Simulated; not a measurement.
# I4NSeC10H6, r2SCAN: a self-consistent calculation at fixed positions

Program: an electronic-structure code (development build), plane waves with its own PAW datasets. The cell is a crystal's, with a point defect. It was generated, and needn't be a real material.

## Input

Lengths are in Å, energies in eV and positions fractional. Keys for the starting density, mixing and convergence are left out.

```yaml
crystal:
  lattice:
    - [-6.888546, 0.124252, 6.482292]
    - [3.435942, -0.038362, 3.231997]
    - [-0.129785, 8.668036, 3.269194]
  atoms:
    - { symbol: I, position: [0.006872, 0.015126, 0.663701] }
    - { symbol: I, position: [0.509634, 0.029038, 0.657453] }
    - { symbol: I, position: [0.343159, 0.679917, 0.338505] }
    - { symbol: I, position: [0.838126, 0.676286, 0.351187] }
    - { symbol: "N", position: [0.394728, 0.799897, 0.004255] }
    - { symbol: Se, position: [0.892203, 0.788061, 0.000972] }
    - { symbol: C, position: [0.376369, 0.740266, 0.865426] }
    - { symbol: C, position: [0.865334, 0.741572, 0.87565] }
    - { symbol: C, position: [0.306678, 0.627021, 0.135102] }
    - { symbol: C, position: [0.801019, 0.606285, 0.131876] }
    - { symbol: C, position: [0.26789, 0.51935, 0.851849] }
    - { symbol: C, position: [0.760077, 0.512997, 0.857224] }
    - { symbol: C, position: [0.19452, 0.37708, 0.140125] }
    - { symbol: C, position: [0.693823, 0.380163, 0.144049] }
    - { symbol: H, position: [0.248149, 0.487662, 0.748085] }
    - { symbol: H, position: [0.738017, 0.494524, 0.745965] }
    - { symbol: H, position: [0.11711, 0.239779, 0.251692] }
    - { symbol: H, position: [0.62178, 0.249277, 0.251497] }
    - { symbol: C, position: [0.16747, 0.352208, 0.002372] }
    - { symbol: C, position: [0.671017, 0.345621, 0.996027] }
    - { symbol: H, position: [0.087726, 0.171605, 0.00366] }
    - { symbol: H, position: [0.58516, 0.163405, 0.001289] }
kpoints:
  mp_grid: { grid: [2, 4, 2], shift: [0.5, 0.5, 0.5] }
magnetization:
  spin_polarized: false
scf:
  occupations: { method: fermi_dirac }
  lower_state_search: "off"
hamiltonian:
  pseudopotentials: { kind: paw }
  xc: r2scan
basis:
  ecutwfc: 500
```

## Result

- Free energy: -38565.4756 eV per cell, -1752.9762 eV per atom (its zero depends on the PAW datasets)
- Energy extrapolated to zero smearing: -38565.3768 eV per cell
- Valence electrons: 135
- k-points at the start of the run: 8
- Spin: not polarised

Electrons near each atom are the smooth valence density's integral over a sphere (radii in Å: I 1.40, N 1.02, Se 1.40, C 1.06, H 0.66). The spheres may overlap, only waves up to 11 Å⁻¹ are summed, and the values aren't ionic charges.

| Atom | Electrons |
|---|---|
| I 1 | 15.13 |
| I 2 | 15.12 |
| I 3 | 15.16 |
| I 4 | 15.09 |
| N 5 | 5.36 |
| Se 6 | 17.98 |
| C 7 | 4.27 |
| C 8 | 6.03 |
| C 9 | 4.47 |
| C 10 | 5.75 |
| C 11 | 4.44 |
| C 12 | 4.53 |
| C 13 | 4.45 |
| C 14 | 4.57 |
| H 15 | 0.89 |
| H 16 | 0.82 |
| H 17 | 0.82 |
| H 18 | 0.89 |
| C 19 | 4.53 |
| C 20 | 4.55 |
| H 21 | 0.86 |
| H 22 | 0.82 |

Long-wave Fourier components of the smooth valence density, as its integral over the cell times exp(-iG·r), in electrons:

| h k l | d, Å | Re | Im |
|---|---|---|---|
| 1 0 0 | 9.049 | 7.17 | 7.48 |
| 0 0 1 | 8.653 | 13.8 | 0.34 |
| 1 0 1 | 7.398 | 7.28 | 6.26 |
| 1 0 -1 | 5.516 | 7.90 | 4.71 |
| 2 0 1 | 4.583 | -1.29 | 35.1 |
| 0 1 0 | 4.560 | -0.92 | 35.4 |
| 0 1 1 | 4.526 | 0.44 | 35.2 |
| 2 0 0 | 4.524 | -0.95 | 36.7 |
| 1 0 2 | 4.426 | 6.53 | 7.84 |
| 0 0 2 | 4.327 | -3.00 | 0.22 |
| 1 -1 0 | 4.299 | 7.10 | -6.57 |
| 1 1 1 | 4.085 | -5.07 | 7.02 |
| 1 -1 -1 | 4.012 | 5.71 | -5.31 |
| 1 1 0 | 3.878 | -3.69 | 7.53 |

This state isn't known to be the ground state.
